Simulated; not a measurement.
# Tl3Y3Mg3, a composed functional: a self-consistent calculation at fixed positions

Program: an electronic-structure code (development build), plane waves with its own PAW datasets. The cell is strained, with displaced atoms. It was generated, and needn't be a real material.

## Input

Lengths are in Å, energies in eV and positions fractional. Keys for the starting density, mixing and convergence are left out.

```yaml
crystal:
  lattice:
    - [3.739037, 6.475482, 0.002285]
    - [-3.73853, 6.475189, -0.002468]
    - [0.002913, -6.5e-05, 4.585711]
  atoms:
    - { symbol: Tl, position: [0.35722, 0.294355, 0.44292] }
    - { symbol: Tl, position: [0.657461, 0.642765, 0.494034] }
    - { symbol: "Y", position: [0.591857, 0.412309, 0.997501] }
    - { symbol: "Y", position: [0.441509, 0.016339, 5.1e-05] }
    - { symbol: "Y", position: [0.016842, 0.526767, 0.997412] }
    - { symbol: Tl, position: [0.043922, 0.933373, 0.999799] }
    - { symbol: Mg, position: [0.238586, 0.741053, 0.484022] }
    - { symbol: Mg, position: [0.722404, 0.030849, 0.516619] }
    - { symbol: Mg, position: [0.009325, 0.252062, 0.516548] }
kpoints:
  mp_grid: { grid: [3, 3, 4], shift: [0.0, 0.0, 0.5] }
magnetization:
  spin_polarized: false
scf:
  occupations: { method: cold, width: 0.0221 }
  lower_state_search: "off"
hamiltonian:
  pseudopotentials: { kind: paw }
  xc:
    exchange: { pbe: { weight: 1.0, kappa: 0.888, mu: 0.1382 } }
    correlation: pbesol
basis:
  ecutwfc: 420
```

## Result

- Free energy: -51129.8610 eV per cell, -5681.0957 eV per atom (its zero depends on the PAW datasets)
- Energy extrapolated to zero smearing: -51129.8610 eV per cell
- Valence electrons: 102
- k-points at the start of the run: 18
- Spin: not polarised

Electrons near each atom are the smooth valence density's integral over a sphere (radii in Å: Tl 1.40, Y 1.40, Mg 1.40). The spheres may overlap, only waves up to 11 Å⁻¹ are summed, and the values aren't ionic charges.

| Atom | Electrons |
|---|---|
| Tl 1 | 11.70 |
| Tl 2 | 11.53 |
| Y 3 | 8.84 |
| Y 4 | 8.90 |
| Y 5 | 8.84 |
| Tl 6 | 11.47 |
| Mg 7 | 9.03 |
| Mg 8 | 9.08 |
| Mg 9 | 9.01 |

Long-wave Fourier components of the smooth valence density, as the integral over the cell of the density times exp(-iG·r), in electrons:

| h k l | d, Å | Re | Im |
|---|---|---|---|
| 1 0 0 | 6.476 | -1.33 | -2.34 |
| 0 1 0 | 6.475 | 0.74 | -3.36 |
| 1 1 0 | 6.475 | 1.17 | 1.08 |
| 0 0 1 | 4.586 | -11.1 | -2.65 |
| 1 0 1 | 3.744 | 2.21 | 0.56 |
| 0 1 -1 | 3.744 | 3.64 | 1.29 |
| 1 1 -1 | 3.742 | 0.18 | 0.66 |
| 1 1 1 | 3.742 | 4.60 | 2.73 |
| 1 0 -1 | 3.740 | 9.51 | -4.81 |
| 0 1 1 | 3.740 | 1.91 | 4.62 |
| 1 -1 0 | 3.739 | 3.28 | -3.90 |
| 2 1 0 | 3.739 | 12.0 | -5.95 |
| 1 2 0 | 3.739 | 9.61 | 19.2 |
| 2 0 0 | 3.238 | 6.91 | -10.5 |

This state isn't known to be the ground state.
